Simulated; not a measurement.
# La3Sb4Pt4I, r2SCAN: a self-consistent calculation at fixed positions

Program: an electronic-structure code (development build), plane waves with its own PAW datasets. The cell is a crystal's, with a point defect. It was generated, and needn't be a real material.

## Input

Lengths are in Å, energies in eV and positions fractional. Keys for the starting density, mixing and convergence are left out.

```yaml
crystal:
  lattice:
    - [2.377381, 4.106621, -0.049049]
    - [-2.187794, 3.997157, -0.046655]
    - [-0.008686, -0.200506, 17.511675]
  atoms:
    - { symbol: La, position: [0.987959, 0.999098, 0.994682] }
    - { symbol: La, position: [0.993864, 0.988065, 0.498581] }
    - { symbol: Sb, position: [0.338365, 0.33393, 0.115895] }
    - { symbol: Sb, position: [0.663534, 0.670545, 0.616242] }
    - { symbol: Sb, position: [0.335571, 0.323379, 0.389569] }
    - { symbol: Sb, position: [0.666868, 0.659991, 0.884036] }
    - { symbol: Pt, position: [0.339337, 0.328792, 0.663286] }
    - { symbol: Pt, position: [0.669992, 0.667745, 0.158115] }
    - { symbol: Pt, position: [0.316791, 0.349484, 0.844879] }
    - { symbol: Pt, position: [0.662088, 0.663319, 0.344241] }
    - { symbol: La, position: [0.006585, 0.003203, 0.248243] }
    - { symbol: I, position: [0.005158, 0.994178, 0.74568] }
kpoints:
  mp_grid: { grid: [5, 5, 1], shift: [0.0, 0.0, 0.0] }
magnetization:
  spin_polarized: false
scf:
  occupations: { method: fermi_dirac }
  lower_state_search: "off"
hamiltonian:
  pseudopotentials: { kind: paw }
  xc: r2scan
total_charge: -2
basis:
  ecutwfc: 500
```

## Result

- Free energy: -102449.7571 eV per cell, -8537.4798 eV per atom (its zero depends on the PAW datasets)
- Energy extrapolated to zero smearing: -102449.6623 eV per cell
- Valence electrons: 184
- k-points at the start of the run: 13
- Spin: not polarised

Electrons near each atom are the smooth valence density's integral over a sphere (radii in Å: La 1.40, Sb 1.40, Pt 1.40, I 1.40). The spheres may overlap, only waves up to 11 Å⁻¹ are summed, and the values aren't ionic charges.

| Atom | Electrons |
|---|---|
| La 1 | 8.19 |
| La 2 | 8.20 |
| Sb 3 | 13.28 |
| Sb 4 | 13.24 |
| Sb 5 | 13.29 |
| Sb 6 | 13.27 |
| Pt 7 | 16.95 |
| Pt 8 | 17.08 |
| Pt 9 | 16.96 |
| Pt 10 | 17.06 |
| La 11 | 8.25 |
| I 12 | 15.08 |

Long-wave Fourier components of the smooth valence density, as its integral over the cell times exp(-iG·r), in electrons:

| h k l | d, Å | Re | Im |
|---|---|---|---|
| 0 0 1 | 17.508 | -0.10 | 6.98 |
| 0 0 2 | 8.754 | -26.4 | 0.54 |
| 0 0 3 | 5.836 | 0.00 | -7.81 |
| 0 0 4 | 4.377 | -49.6 | 6.86 |
| 1 0 0 | 4.057 | -18.8 | -0.15 |
| 1 1 0 | 4.048 | -18.4 | 0.39 |
| 1 1 -1 | 3.964 | 14.8 | -5.83 |
| 1 0 -1 | 3.962 | -14.0 | -7.58 |
| 1 0 1 | 3.942 | 15.8 | 6.89 |
| 1 1 1 | 3.924 | -14.7 | 7.14 |
| 0 1 0 | 3.896 | -19.5 | 0.92 |
| 0 1 -1 | 3.812 | -14.7 | -5.59 |
| 0 1 1 | 3.794 | 10.9 | 5.16 |
| 1 1 -2 | 3.707 | 0.05 | 1.74 |

This state isn't known to be the ground state.
